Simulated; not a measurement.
# YC, a composed functional: a self-consistent calculation at fixed positions

Program: an electronic-structure code (development build), plane waves with its own PAW datasets. The cell is a known structure type with other elements put in, at an estimated volume. It was generated, and needn't be a real material.

## Input

Lengths are in Å, energies in eV and positions fractional. Keys for the starting density, mixing and convergence are left out.

```yaml
crystal:
  lattice:
    - [0.0, 2.617871, 2.617871]
    - [2.617871, 0.0, 2.617871]
    - [2.617871, 2.617871, 0.0]
  atoms:
    - { symbol: "Y", position: [0.5, 0.5, 0.5] }
    - { symbol: C, position: [0.0, 0.0, 0.0] }
kpoints:
  mp_grid: { grid: [6, 6, 6], shift: [0.0, 0.0, 0.0] }
magnetization:
  spin_polarized: false
scf:
  occupations: { method: methfessel_paxton, width: 0.2101 }
  lower_state_search: "off"
hamiltonian:
  pseudopotentials: { kind: paw }
  xc: { exchange: r2scan, correlation: pbesol }
basis:
  ecutwfc: 500
```

## Result

- Free energy: -4119.3388 eV per cell, -2059.6694 eV per atom (its zero depends on the PAW datasets)
- Energy extrapolated to zero smearing: -4119.3404 eV per cell
- Valence electrons: 15
- k-points at the start of the run: 16
- Spin: not polarised

Electrons near each atom are the smooth valence density's integral over a sphere (radii in Å: Y 1.40, C 1.06). The spheres may overlap, only waves up to 11 Å⁻¹ are summed, and the values aren't ionic charges.

| Atom | Electrons |
|---|---|
| Y 1 | 8.84 |
| C 2 | 3.52 |

Long-wave Fourier components of the smooth valence density, as its integral over the cell times exp(-iG·r), in electrons:

| h k l | d, Å | Re | Im |
|---|---|---|---|
| 0 0 1 | 3.023 | -2.85 | 0.00 |
| 0 1 0 | 3.023 | -2.85 | 0.00 |
| 1 0 0 | 3.023 | -2.85 | 0.00 |
| 1 1 1 | 3.023 | -2.85 | 0.00 |
| 0 1 1 | 2.618 | 6.45 | 0.00 |
| 1 0 1 | 2.618 | 6.45 | 0.00 |
| 1 1 0 | 2.618 | 6.45 | 0.00 |
| 0 1 -1 | 1.851 | 3.25 | 0.00 |
| 1 0 -1 | 1.851 | 3.25 | 0.00 |
| 1 1 2 | 1.851 | 3.25 | 0.00 |
| 1 2 1 | 1.851 | 3.25 | 0.00 |
| 1 -1 0 | 1.851 | 3.25 | 0.00 |
| 2 1 1 | 1.851 | 3.25 | 0.00 |
| 0 1 2 | 1.579 | -1.08 | 0.00 |

This state isn't known to be the ground state.
